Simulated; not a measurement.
# CuCl2Ca2Br2, LDA: a self-consistent calculation at fixed positions

Program: an electronic-structure code (development build), plane waves with its own PAW datasets. The cell is a known structure type with other elements put in, then strained and with its atoms displaced. It was generated, and needn't be a real material.

## Input

Lengths are in Å, energies in eV and positions fractional. Keys for the starting density, mixing and convergence are left out.

```yaml
crystal:
  lattice:
    - [0.124213, 4.418335, -0.008878]
    - [4.453856, 0.124213, 0.076101]
    - [2.141161, 2.288525, -8.61478]
  atoms:
    - { symbol: Cu, position: [0.513527, 0.497389, 0.995438] }
    - { symbol: Cl, position: [0.323885, 0.334525, 0.360953] }
    - { symbol: Cl, position: [0.696819, 0.668004, 0.628036] }
    - { symbol: Ca, position: [0.116857, 0.119016, 0.78568] }
    - { symbol: Ca, position: [0.907613, 0.874382, 0.210834] }
    - { symbol: Br, position: [0.494543, 0.985128, 0.000736] }
    - { symbol: Br, position: [0.994704, 0.49472, 0.997989] }
kpoints:
  mp_grid: { grid: [4, 4, 2], shift: [0.5, 0.5, 0.0] }
magnetization:
  spin_polarized: false
scf:
  occupations: { method: fermi_dirac }
hamiltonian:
  pseudopotentials: { kind: paw }
  xc: lda
basis:
  ecutwfc: 420
```

## Result

- Free energy: -17583.4646 eV per cell, -2511.9235 eV per atom (its zero depends on the PAW datasets)
- Energy extrapolated to zero smearing: -17583.4212 eV per cell
- Valence electrons: 67
- k-points at the start of the run: 16
- Spin: not polarised

Electrons near each atom are the smooth valence density's integral over a sphere (radii in Å: Cu 1.40, Cl 1.28, Ca 1.40, Br 1.40). The spheres may overlap, only waves up to 11 Å⁻¹ are summed, and the values aren't ionic charges.

| Atom | Electrons |
|---|---|
| Cu 1 | 19.40 |
| Cl 2 | 6.11 |
| Cl 3 | 6.10 |
| Ca 4 | 8.42 |
| Ca 5 | 8.43 |
| Br 6 | 6.55 |
| Br 7 | 6.59 |

Long-wave Fourier components of the smooth valence density, as its integral over the cell times exp(-iG·r), in electrons:

| h k l | d, Å | Re | Im |
|---|---|---|---|
| 0 0 1 | 8.645 | 26.3 | 0.32 |
| 0 1 0 | 4.343 | -11.5 | 0.26 |
| 0 0 2 | 4.322 | 12.1 | 0.67 |
| 1 0 1 | 4.282 | -9.82 | 0.39 |
| 0 1 1 | 4.271 | -7.70 | -0.27 |
| 1 0 0 | 4.270 | -9.20 | 0.78 |
| 0 1 -1 | 3.580 | -13.4 | 0.05 |
| 1 0 2 | 3.513 | -12.5 | 0.87 |
| 1 0 -1 | 3.495 | -12.3 | 1.33 |
| 0 1 2 | 3.463 | -11.5 | -0.75 |
| 1 1 1 | 3.224 | 28.2 | -2.10 |
| 1 -1 0 | 3.048 | 27.1 | -2.84 |
| 1 1 0 | 3.042 | 6.25 | -1.38 |
| 1 1 2 | 3.000 | 7.53 | -0.89 |

This state isn't known to be the ground state.
